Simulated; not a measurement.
# H8V2Pb2, PBEsol +U: a self-consistent calculation at fixed positions

Program: an electronic-structure code (development build), plane waves with its own PAW datasets. The cell is a known structure type with other elements put in, at an estimated volume. It was generated, and needn't be a real material.

## Input

Lengths are in Å, energies in eV and positions fractional. Keys for the starting density, mixing and convergence are left out.

```yaml
crystal:
  lattice:
    - [-3.60450733, 3.60450733, 3.1766141]
    - [3.60450733, -3.60450733, 3.1766141]
    - [3.60450733, 3.60450733, -3.1766141]
  atoms:
    - { symbol: H, position: [0.506, 0.321, 0.185] }
    - { symbol: H, position: [0.071, 0.386, 0.315] }
    - { symbol: H, position: [0.136, 0.321, 0.815] }
    - { symbol: H, position: [0.071, 0.756, 0.685] }
    - { symbol: H, position: [0.244, 0.929, 0.315] }
    - { symbol: H, position: [0.679, 0.494, 0.815] }
    - { symbol: H, position: [0.614, 0.929, 0.685] }
    - { symbol: H, position: [0.679, 0.864, 0.185] }
    - { symbol: V, position: [0.5, 0.5, 0.0], spin: 2.0 }
    - { symbol: V, position: [0.25, 0.75, 0.5], spin: 2.0 }
    - { symbol: Pb, position: [0.0, 0.0, 0.0] }
    - { symbol: Pb, position: [0.75, 0.25, 0.5] }
kpoints:
  mp_grid: { grid: [4, 4, 4], shift: [0.0, 0.0, 0.0] }
magnetization:
  spin_polarized: true
scf:
  occupations: { method: fermi_dirac }
hamiltonian:
  pseudopotentials: { kind: paw }
  xc: pbesol
  hubbard:
    projectors: all-electron-ortho-atomic
    sites: [{ species: V, l: d, u_eff: 3.49 }]
basis:
  ecutwfc: 420
```

## Result

- Free energy: -29395.2524 eV per cell, -2449.6044 eV per atom (its zero depends on the PAW datasets)
- Energy extrapolated to zero smearing: -29395.2295 eV per cell
- Valence electrons: 62
- k-points at the start of the run: 36 (the crystal's symmetry wasn't imposed)
- Spin: collinear
- Total spin moment of the cell: about 6.0 μB

Electrons near each atom are the smooth valence density's integral over a sphere (radii in Å: H 0.66, V 1.40, Pb 1.40). The spheres may overlap, only waves up to 11 Å⁻¹ are summed, and the values aren't ionic charges. The spin moments are the program's own, from other spheres that don't overlap.

| Atom | Electrons | Spin moment, μB |
|---|---|---|
| H 1 | 0.66 | -0.01 |
| H 2 | 0.66 | -0.02 |
| H 3 | 0.66 | -0.02 |
| H 4 | 0.66 | -0.01 |
| H 5 | 0.66 | -0.02 |
| H 6 | 0.66 | -0.02 |
| H 7 | 0.66 | -0.01 |
| H 8 | 0.66 | -0.01 |
| V 9 | 12.10 | 1.77 |
| V 10 | 12.10 | 1.77 |
| Pb 11 | 11.90 | 0.00 |
| Pb 12 | 11.90 | 0.00 |

Long-wave Fourier components of the smooth valence density, as its integral over the cell times exp(-iG·r), in electrons:

| h k l | d, Å | Re | Im |
|---|---|---|---|
| 0 1 0 | 4.766 | -0.17 | 0.18 |
| 0 1 -1 | 4.766 | -0.17 | -0.18 |
| 1 0 0 | 4.766 | -0.18 | -0.17 |
| 1 0 -1 | 4.766 | -0.18 | 0.17 |
| 1 -1 -1 | 3.604 | 37.2 | 0.09 |
| 1 -1 1 | 3.604 | 37.2 | -0.09 |
| 0 1 1 | 2.875 | -2.23 | -2.11 |
| 1 0 1 | 2.875 | -2.11 | 2.23 |
| 1 0 -2 | 2.875 | -2.11 | -2.23 |
| 1 -2 0 | 2.875 | -2.21 | 2.13 |
| 1 -2 1 | 2.875 | -2.21 | -2.13 |
| 2 -1 0 | 2.875 | -2.13 | 2.21 |
| 2 -1 -1 | 2.875 | -2.13 | -2.21 |
| 0 1 -2 | 2.875 | -2.23 | 2.11 |

This state isn't known to be the ground state.
